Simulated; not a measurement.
# O4Zr2, revPBE0: a self-consistent calculation at fixed positions

Program: an electronic-structure code (development build), plane waves with its own PAW datasets. The cell is strained, with displaced atoms. It was generated, and needn't be a real material.

## Input

Lengths are in Å, energies in eV and positions fractional. Keys for the starting density, mixing and convergence are left out.

```yaml
crystal:
  lattice:
    - [3.704133, 0.077122, -0.017981]
    - [0.077122, 3.645705, 0.015769]
    - [-0.025928, 0.022738, 5.270119]
  atoms:
    - { symbol: O, position: [0.248702, 0.255664, 0.449562] }
    - { symbol: O, position: [0.247651, 0.253929, 0.958357] }
    - { symbol: O, position: [0.743112, 0.745464, 0.54734] }
    - { symbol: O, position: [0.751821, 0.757394, 0.042436] }
    - { symbol: Zr, position: [0.758839, 0.257304, 0.254872] }
    - { symbol: Zr, position: [0.253919, 0.748335, 0.747853] }
kpoints:
  mp_grid: { grid: [4, 4, 2], shift: [0, 0, 0] }
magnetization:
  spin_polarized: false
scf:
  occupations: { method: cold, width: 0.2686 }
hamiltonian:
  pseudopotentials: { kind: paw }
  xc: revpbe0
basis:
  ecutwfc: 420
```

## Result

The hybrid ran on the mesh above. Its free energy and density were then corrected to a 5×5×4 mesh, by adding the change that a revPBE run showed between the two meshes.

- Free energy: -10662.6114 eV per cell, -1777.1019 eV per atom (its zero depends on the PAW datasets)
- Valence electrons: 48
- k-points at the start of the run: 20
- Spin: not polarised

Electrons near each atom are the smooth valence density's integral over a sphere (radii in Å: O 0.95, Zr 1.40). The spheres may overlap, only waves up to 11 Å⁻¹ are summed, and the values aren't ionic charges.

| Atom | Electrons |
|---|---|
| O 1 | 5.81 |
| O 2 | 5.79 |
| O 3 | 5.81 |
| O 4 | 5.79 |
| Zr 5 | 9.99 |
| Zr 6 | 9.97 |

Long-wave Fourier components of the smooth valence density, as its integral over the cell times exp(-iG·r), in electrons:

| h k l | d, Å | Re | Im |
|---|---|---|---|
| 0 0 1 | 5.270 | -0.23 | -0.13 |
| 1 0 0 | 3.701 | 0.18 | -0.01 |
| 0 1 0 | 3.643 | -0.62 | 0.00 |
| 1 0 -1 | 3.043 | -11.1 | 0.41 |
| 1 0 1 | 3.015 | 11.5 | -0.66 |
| 0 1 1 | 3.009 | -11.6 | 0.19 |
| 0 1 -1 | 2.984 | 12.3 | -0.07 |
| 1 1 0 | 2.653 | -6.89 | -0.49 |
| 0 0 2 | 2.635 | 4.08 | 0.27 |
| 1 -1 0 | 2.544 | 6.76 | 0.76 |
| 1 1 -1 | 2.370 | -0.06 | 0.33 |
| 1 1 1 | 2.369 | -0.49 | 0.54 |
| 1 -1 -1 | 2.303 | 0.34 | 0.13 |
| 1 -1 1 | 2.279 | 0.18 | -0.03 |

This state isn't known to be the ground state.
